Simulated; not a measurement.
# LaAlO3, r2SCAN: a self-consistent calculation at fixed positions

Program: an electronic-structure code (development build), plane waves with its own PAW datasets. The cell matches entry 2206576 of the Crystallography Open Database, at 0.976 times its volume per atom.

## Input

Lengths are in Å, energies in eV and positions fractional. Keys for the starting density, mixing and convergence are left out.

```yaml
crystal:
  lattice:
    - [3.760335, 0.0, 0.0]
    - [0.0, 3.760335, 0.0]
    - [0.0, 0.0, 3.760335]
  atoms:
    - { symbol: La, position: [0.0, 0.0, 0.0] }
    - { symbol: Al, position: [0.5, 0.5, 0.5] }
    - { symbol: O, position: [0.0, 0.5, 0.5] }
    - { symbol: O, position: [0.5, 0.0, 0.5] }
    - { symbol: O, position: [0.5, 0.5, 0.0] }
kpoints:
  mp_grid: { grid: [5, 5, 5], shift: [0.0, 0.0, 0.0] }
magnetization:
  spin_polarized: false
scf:
  occupations: { method: fermi_dirac }
  lower_state_search: "off"
hamiltonian:
  pseudopotentials: { kind: paw }
  xc: r2scan
basis:
  ecutwfc: 500
```

## Result

- Free energy: -8521.0946 eV per cell, -1704.2189 eV per atom (its zero depends on the PAW datasets)
- Energy extrapolated to zero smearing: -8521.0946 eV per cell
- Valence electrons: 32
- k-points at the start of the run: 10
- Spin: not polarised

Electrons near each atom are the smooth valence density's integral over a sphere (radii in Å: La 1.40, Al 1.40, O 0.95). The spheres may overlap, only waves up to 11 Å⁻¹ are summed, and the values aren't ionic charges.

| Atom | Electrons |
|---|---|
| La 1 | 8.17 |
| Al 2 | 4.23 |
| O 3 | 5.87 |
| O 4 | 5.87 |
| O 5 | 5.87 |

Long-wave Fourier components of the smooth valence density, as its integral over the cell times exp(-iG·r), in electrons:

| h k l | d, Å | Re | Im |
|---|---|---|---|
| 0 0 1 | 3.760 | -0.54 | 0.00 |
| 0 1 0 | 3.760 | -0.54 | 0.00 |
| 1 0 0 | 3.760 | -0.54 | 0.00 |
| 0 1 1 | 2.659 | -0.78 | 0.00 |
| 0 1 -1 | 2.659 | -0.78 | 0.00 |
| 1 0 1 | 2.659 | -0.78 | 0.00 |
| 1 0 -1 | 2.659 | -0.78 | 0.00 |
| 1 1 0 | 2.659 | -0.78 | 0.00 |
| 1 -1 0 | 2.659 | -0.78 | 0.00 |
| 1 1 1 | 2.171 | 12.3 | 0.00 |
| 1 1 -1 | 2.171 | 12.3 | 0.00 |
| 1 -1 1 | 2.171 | 12.3 | 0.00 |
| 1 -1 -1 | 2.171 | 12.3 | 0.00 |
| 0 0 2 | 1.880 | 9.35 | 0.00 |

This state isn't known to be the ground state.
